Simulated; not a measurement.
# Ge4Ni2Tb2, PBE: a self-consistent calculation at fixed positions

Program: an electronic-structure code (development build), plane waves with its own PAW datasets. The cell is disordered. It was generated, and needn't be a real material.

## Input

Lengths are in Å, energies in eV and positions fractional. Keys for the starting density, mixing and convergence are left out.

```yaml
crystal:
  lattice:
    - [4.749335, -0.0902, -0.161497]
    - [0.107109, 4.747948, -0.595271]
    - [-0.347347, -0.567556, 6.700278]
  atoms:
    - { symbol: Ge, position: [0.907224, 0.245495, 0.141388] }
    - { symbol: Ge, position: [0.369686, 0.067089, 0.758177] }
    - { symbol: Ge, position: [0.186105, 0.638017, 0.519717] }
    - { symbol: Ge, position: [0.867258, 0.012595, 0.73389] }
    - { symbol: Ni, position: [0.408903, 0.219636, 0.15694] }
    - { symbol: Ni, position: [0.61597, 0.358794, 0.573959] }
    - { symbol: Tb, position: [0.169333, 0.629094, 0.940079] }
    - { symbol: Tb, position: [0.662659, 0.770239, 0.324914] }
kpoints:
  mp_grid: { grid: [4, 4, 3], shift: [0.0, 0.0, 0.0] }
magnetization:
  spin_polarized: false
scf:
  occupations: { method: fermi_dirac }
  lower_state_search: "off"
hamiltonian:
  pseudopotentials: { kind: paw }
  xc: pbe
basis:
  ecutwfc: 420
```

## Result

- Free energy: -48737.3920 eV per cell, -6092.1740 eV per atom (its zero depends on the PAW datasets)
- Energy extrapolated to zero smearing: -48736.5896 eV per cell
- Valence electrons: 130
- k-points at the start of the run: 26
- Spin: not polarised

Electrons near each atom are the smooth valence density's integral over a sphere (radii in Å: Ge 1.40, Ni 1.38, Tb 1.40). The spheres may overlap, only waves up to 11 Å⁻¹ are summed, and the values aren't ionic charges.

| Atom | Electrons |
|---|---|
| Ge 1 | 13.09 |
| Ge 2 | 13.32 |
| Ge 3 | 13.13 |
| Ge 4 | 13.32 |
| Ni 5 | 17.70 |
| Ni 6 | 17.60 |
| Tb 7 | 16.99 |
| Tb 8 | 17.01 |

Long-wave Fourier components of the smooth valence density, as its integral over the cell times exp(-iG·r), in electrons:

| h k l | d, Å | Re | Im |
|---|---|---|---|
| 0 0 1 | 6.562 | -3.06 | 1.80 |
| 1 0 0 | 4.736 | -11.5 | -2.59 |
| 0 1 0 | 4.681 | -0.31 | -10.7 |
| 0 1 -1 | 4.253 | 10.0 | -18.8 |
| 1 0 -1 | 4.003 | 3.48 | -25.4 |
| 1 0 1 | 3.696 | 21.8 | -9.56 |
| 0 1 1 | 3.483 | 4.12 | -1.93 |
| 1 -1 0 | 3.346 | -9.92 | -6.44 |
| 1 1 0 | 3.313 | 5.02 | 23.2 |
| 0 0 2 | 3.281 | -7.57 | -19.3 |
| 1 1 -1 | 3.238 | 0.44 | -18.0 |
| 1 -1 1 | 3.095 | 2.32 | -5.71 |
| 0 1 -2 | 2.997 | 6.27 | 11.5 |
| 1 -1 -1 | 2.878 | -14.0 | 16.4 |

This state isn't known to be the ground state.
